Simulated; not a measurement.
# NK2ZnO6, r2SCAN: a self-consistent calculation at fixed positions

Program: an electronic-structure code (development build), plane waves with its own PAW datasets. The cell is a known structure type with other elements put in, then strained and with its atoms displaced. It was generated, and needn't be a real material.

## Input

Lengths are in Å, energies in eV and positions fractional. Keys for the starting density, mixing and convergence are left out.

```yaml
crystal:
  lattice:
    - [-0.047887, 3.980145, 4.057206]
    - [3.962051, 0.112722, 3.896597]
    - [3.97547, 3.832955, 0.099303]
  atoms:
    - { symbol: "N", position: [0.998685, 0.995269, 0.000412] }
    - { symbol: K, position: [0.249208, 0.250241, 0.24558] }
    - { symbol: K, position: [0.749012, 0.749535, 0.74499] }
    - { symbol: Zn, position: [0.494769, 0.499105, 0.500409] }
    - { symbol: O, position: [0.772488, 0.225021, 0.223995] }
    - { symbol: O, position: [0.216857, 0.777949, 0.226928] }
    - { symbol: O, position: [0.222909, 0.779944, 0.774813] }
    - { symbol: O, position: [0.775831, 0.219162, 0.781151] }
    - { symbol: O, position: [0.223534, 0.219364, 0.780199] }
    - { symbol: O, position: [0.775972, 0.765616, 0.229966] }
kpoints:
  mp_grid: { grid: [4, 4, 4], shift: [0.0, 0.0, 0.0] }
magnetization:
  spin_polarized: false
scf:
  occupations: { method: fermi_dirac }
  lower_state_search: "off"
hamiltonian:
  pseudopotentials: { kind: paw }
  xc: r2scan
basis:
  ecutwfc: 500
```

## Result

- Free energy: -10188.8099 eV per cell, -1018.8810 eV per atom (its zero depends on the PAW datasets)
- Energy extrapolated to zero smearing: -10188.6494 eV per cell
- Valence electrons: 71
- k-points at the start of the run: 36
- Spin: not polarised

Electrons near each atom are the smooth valence density's integral over a sphere (radii in Å: N 1.02, K 1.40, Zn 1.40, O 0.95). The spheres may overlap, only waves up to 11 Å⁻¹ are summed, and the values aren't ionic charges.

| Atom | Electrons |
|---|---|
| N 1 | 4.46 |
| K 2 | 7.93 |
| K 3 | 7.93 |
| Zn 4 | 11.12 |
| O 5 | 5.41 |
| O 6 | 5.45 |
| O 7 | 5.42 |
| O 8 | 5.44 |
| O 9 | 5.42 |
| O 10 | 5.43 |

Long-wave Fourier components of the smooth valence density, as its integral over the cell times exp(-iG·r), in electrons:

| h k l | d, Å | Re | Im |
|---|---|---|---|
| 1 0 0 | 4.667 | -0.69 | -0.21 |
| 1 1 1 | 4.593 | -0.69 | -0.18 |
| 0 0 1 | 4.434 | -0.93 | -0.09 |
| 0 1 0 | 4.415 | -0.79 | 0.12 |
| 0 1 1 | 3.992 | 11.0 | -0.15 |
| 1 1 0 | 3.920 | 10.9 | 0.26 |
| 1 0 1 | 3.844 | 11.0 | -0.23 |
| 2 1 1 | 2.841 | 12.9 | 0.84 |
| 1 0 -1 | 2.818 | 12.7 | 0.14 |
| 1 -1 0 | 2.780 | 12.7 | -0.52 |
| 1 2 1 | 2.776 | 12.5 | 0.58 |
| 1 1 2 | 2.758 | 12.5 | 0.94 |
| 0 1 -1 | 2.657 | 12.1 | -1.13 |
| 1 -1 -1 | 2.426 | -5.80 | -0.29 |

This state isn't known to be the ground state.
